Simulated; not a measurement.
# Sb2PrNi2, PBE +U: a self-consistent calculation at fixed positions

Program: an electronic-structure code (development build), plane waves with its own PAW datasets. The cell matches entry 1538982 of the Crystallography Open Database, at 0.986 times its volume per atom.

## Input

Lengths are in Å, energies in eV and positions fractional. Keys for the starting density, mixing and convergence are left out.

```yaml
crystal:
  lattice:
    - [-2.17319012, 2.17319012, 4.92861802]
    - [2.17319012, -2.17319012, 4.92861802]
    - [2.17319012, 2.17319012, -4.92861802]
  atoms:
    - { symbol: Sb, position: [0.375, 0.375, 0.0] }
    - { symbol: Sb, position: [0.625, 0.625, 0.0] }
    - { symbol: Pr, position: [0.0, 0.0, 0.0], spin: 2.0 }
    - { symbol: Ni, position: [0.75, 0.25, 0.5], spin: 2.0 }
    - { symbol: Ni, position: [0.25, 0.75, 0.5], spin: 2.0 }
kpoints:
  mp_grid: { grid: [5, 5, 6], shift: [0.0, 0.0, 0.5] }
magnetization:
  spin_polarized: true
scf:
  occupations: { method: fermi_dirac }
hamiltonian:
  pseudopotentials: { kind: paw }
  xc: pbe
  hubbard:
    projectors: all-electron-ortho-atomic
    sites:
      - { species: Ni, l: d, u_eff: 6.64 }
      - { species: Pr, l: f, u_eff: 6.44 }
basis:
  ecutwfc: 420
```

## Result

- Free energy: -31578.9997 eV per cell, -6315.7999 eV per atom (its zero depends on the PAW datasets)
- Energy extrapolated to zero smearing: -31578.9749 eV per cell
- Valence electrons: 79
- k-points at the start of the run: 45
- Spin: collinear
- Total spin moment of the cell: about 2.0 μB

Electrons near each atom are the smooth valence density's integral over a sphere (radii in Å: Sb 1.40, Pr 1.40, Ni 1.38). The spheres may overlap, only waves up to 11 Å⁻¹ are summed, and the values aren't ionic charges. The spin moments are the program's own, from other spheres that don't overlap.

| Atom | Electrons | Spin moment, μB |
|---|---|---|
| Sb 1 | 13.56 | -0.01 |
| Sb 2 | 13.56 | -0.01 |
| Pr 3 | 10.44 | 2.02 |
| Ni 4 | 17.98 | -0.01 |
| Ni 5 | 17.98 | -0.01 |

Long-wave Fourier components of the smooth valence density, as the integral over the cell of the density times exp(-iG·r), in electrons:

| h k l | d, Å | Re | Im |
|---|---|---|---|
| 1 1 -1 | 4.929 | -23.3 | 0.00 |
| 0 1 0 | 3.977 | -7.58 | 0.00 |
| 0 1 -1 | 3.977 | -7.58 | 0.00 |
| 1 0 0 | 3.977 | -7.58 | 0.00 |
| 1 0 -1 | 3.977 | -7.58 | 0.00 |
| 0 0 1 | 3.073 | -4.09 | 0.00 |
| 1 -1 0 | 3.073 | -4.07 | 0.00 |
| 1 2 -2 | 2.621 | 15.5 | 0.00 |
| 1 2 -1 | 2.621 | 15.5 | 0.00 |
| 2 1 -2 | 2.621 | 15.5 | 0.00 |
| 2 1 -1 | 2.621 | 15.5 | 0.00 |
| 0 2 -1 | 2.608 | 30.0 | 0.00 |
| 1 1 0 | 2.608 | 30.0 | 0.00 |
| 1 1 -2 | 2.608 | 30.0 | 0.00 |

This state isn't known to be the ground state. An open f shell has many self-consistent states, and a run often ends in a higher one.
